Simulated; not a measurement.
# Na6F6O6Mo2, PBE: a self-consistent calculation at fixed positions

Program: an electronic-structure code (development build), plane waves with its own PAW datasets. The cell is a slab in vacuum. It was generated, and needn't be a real material.

## Input

Lengths are in Å, energies in eV and positions fractional. Keys for the starting density, mixing and convergence are left out.

```yaml
crystal:
  lattice:
    - [6.014936, 0.0, 0.0]
    - [2.723144, -5.070338, 0.0]
    - [0.0, 0.0, 20.597087]
  atoms:
    - { symbol: Na, position: [0.543895, 0.504506, 0.179999] }
    - { symbol: Na, position: [0.865737, 0.838029, 0.408857] }
    - { symbol: F, position: [0.810038, 0.25962, 0.085324] }
    - { symbol: F, position: [0.094576, 0.623959, 0.316215] }
    - { symbol: F, position: [0.956941, 0.14056, 0.211133] }
    - { symbol: F, position: [0.279839, 0.475415, 0.436719] }
    - { symbol: F, position: [0.92227, 0.576032, 0.158728] }
    - { symbol: F, position: [0.211079, 0.946278, 0.387831] }
    - { symbol: O, position: [0.382921, 0.206979, 0.183055] }
    - { symbol: O, position: [0.731072, 0.505267, 0.415854] }
    - { symbol: O, position: [0.223734, 0.354161, 0.056226] }
    - { symbol: O, position: [0.539854, 0.685756, 0.284541] }
    - { symbol: O, position: [0.296165, 0.844515, 0.105772] }
    - { symbol: O, position: [0.604829, 0.198491, 0.326346] }
    - { symbol: Mo, position: [0.151398, 0.213238, 0.12798] }
    - { symbol: Mo, position: [0.459057, 0.530375, 0.352277] }
    - { symbol: Na, position: [0.879446, 0.841602, 0.070028] }
    - { symbol: Na, position: [0.183498, 0.192586, 0.294258] }
    - { symbol: Na, position: [0.498217, 0.533165, 0.018259] }
    - { symbol: Na, position: [0.780056, 0.897981, 0.242905] }
kpoints:
  mp_grid: { grid: [4, 4, 1], shift: [0.0, 0.0, 0.0] }
magnetization:
  spin_polarized: false
scf:
  occupations: { method: fermi_dirac }
  lower_state_search: "off"
hamiltonian:
  pseudopotentials: { kind: paw }
  xc: pbe
basis:
  ecutwfc: 420
```

## Result

- Free energy: -27096.9394 eV per cell, -1354.8470 eV per atom (its zero depends on the PAW datasets)
- Energy extrapolated to zero smearing: -27096.8451 eV per cell
- Valence electrons: 160
- k-points at the start of the run: 10
- Spin: not polarised

Electrons near each atom are the smooth valence density's integral over a sphere (radii in Å: Na 1.40, F 0.96, O 0.95, Mo 1.40). The spheres may overlap, only waves up to 11 Å⁻¹ are summed, and the values aren't ionic charges.

| Atom | Electrons |
|---|---|
| Na 1 | 8.33 |
| Na 2 | 8.22 |
| F 3 | 6.73 |
| F 4 | 6.71 |
| F 5 | 6.70 |
| F 6 | 6.64 |
| F 7 | 6.74 |
| F 8 | 6.66 |
| O 9 | 5.68 |
| O 10 | 5.42 |
| O 11 | 5.64 |
| O 12 | 5.65 |
| O 13 | 5.61 |
| O 14 | 5.70 |
| Mo 15 | 13.50 |
| Mo 16 | 13.21 |
| Na 17 | 8.24 |
| Na 18 | 8.28 |
| Na 19 | 8.23 |
| Na 20 | 8.37 |

Long-wave Fourier components of the smooth valence density, as its integral over the cell times exp(-iG·r), in electrons:

| h k l | d, Å | Re | Im |
|---|---|---|---|
| 0 0 1 | 20.597 | 12.5 | -111 |
| 0 0 2 | 10.299 | -16.3 | -4.46 |
| 0 0 3 | 6.866 | 10.4 | -37.2 |
| 1 0 0 | 5.299 | 1.07 | -8.05 |
| 0 0 4 | 5.149 | -26.8 | -8.82 |
| 1 0 1 | 5.132 | 1.33 | -1.34 |
| 1 0 -1 | 5.132 | 10.2 | 2.63 |
| 0 1 0 | 5.070 | -17.8 | -4.12 |
| 1 1 0 | 5.045 | 10.4 | 1.60 |
| 0 1 1 | 4.923 | -3.00 | -6.83 |
| 0 1 -1 | 4.923 | 6.97 | -20.0 |
| 1 1 1 | 4.900 | -4.58 | -13.2 |
| 1 1 -1 | 4.900 | -1.90 | -6.37 |
| 1 0 2 | 4.712 | 2.33 | -16.9 |

This state isn't known to be the ground state.
